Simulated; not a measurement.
# HgY, r2SCAN with spin-orbit coupling: a self-consistent calculation at fixed positions

Program: an electronic-structure code (development build), plane waves with its own PAW datasets. The cell is a known structure type with other elements put in, at an estimated volume. It was generated, and needn't be a real material.

## Input

Lengths are in Å, energies in eV and positions fractional. Keys for the starting density, mixing and convergence are left out.

```yaml
crystal:
  lattice:
    - [3.886138, 0.0, 0.0]
    - [0.0, 3.886138, 0.0]
    - [0.0, 0.0, 3.886138]
  atoms:
    - { symbol: Hg, position: [0.0, 0.0, 0.0] }
    - { symbol: "Y", position: [0.5, 0.5, 0.5] }
kpoints:
  mp_grid: { grid: [5, 5, 5], shift: [0.5, 0.5, 0.5] }
magnetization:
  noncollinear: true
  spin_orbit: true
scf:
  occupations: { method: gaussian, width: 0.0227 }
hamiltonian:
  pseudopotentials: { kind: paw_fr }
  xc: r2scan
basis:
  ecutwfc: 500
```

## Result

- Free energy: -17659.0750 eV per cell, -8829.5375 eV per atom (its zero depends on the PAW datasets)
- Energy extrapolated to zero smearing: -17659.0738 eV per cell
- Valence electrons: 31
- k-points at the start of the run: 10
- Spin: spinor wavefunctions, with every site's spin moment under 0.01 μB

Electrons near each atom are the smooth valence density's integral over a sphere (radii in Å: Hg 1.40, Y 1.40). The spheres may overlap, only waves up to 11 Å⁻¹ are summed, and the values aren't ionic charges.

| Atom | Electrons |
|---|---|
| Hg 1 | 18.62 |
| Y 2 | 8.63 |

Long-wave Fourier components of the smooth valence density, as its integral over the cell times exp(-iG·r), in electrons:

| h k l | d, Å | Re | Im |
|---|---|---|---|
| 0 0 1 | 3.886 | 8.38 | 0.00 |
| 0 1 0 | 3.886 | 8.38 | 0.00 |
| 1 0 0 | 3.886 | 8.38 | 0.00 |
| 0 1 1 | 2.748 | 16.1 | 0.00 |
| 0 1 -1 | 2.748 | 16.1 | 0.00 |
| 1 0 1 | 2.748 | 16.1 | 0.00 |
| 1 0 -1 | 2.748 | 16.1 | 0.00 |
| 1 1 0 | 2.748 | 16.1 | 0.00 |
| 1 -1 0 | 2.748 | 16.1 | 0.00 |
| 1 1 1 | 2.244 | 5.46 | 0.00 |
| 1 1 -1 | 2.244 | 5.46 | 0.00 |
| 1 -1 1 | 2.244 | 5.46 | 0.00 |
| 1 -1 -1 | 2.244 | 5.46 | 0.00 |
| 0 0 2 | 1.943 | 10.0 | 0.00 |

A later search on this cell and these settings reached a state 1.6 meV per atom lower, so the state above isn't the ground state.
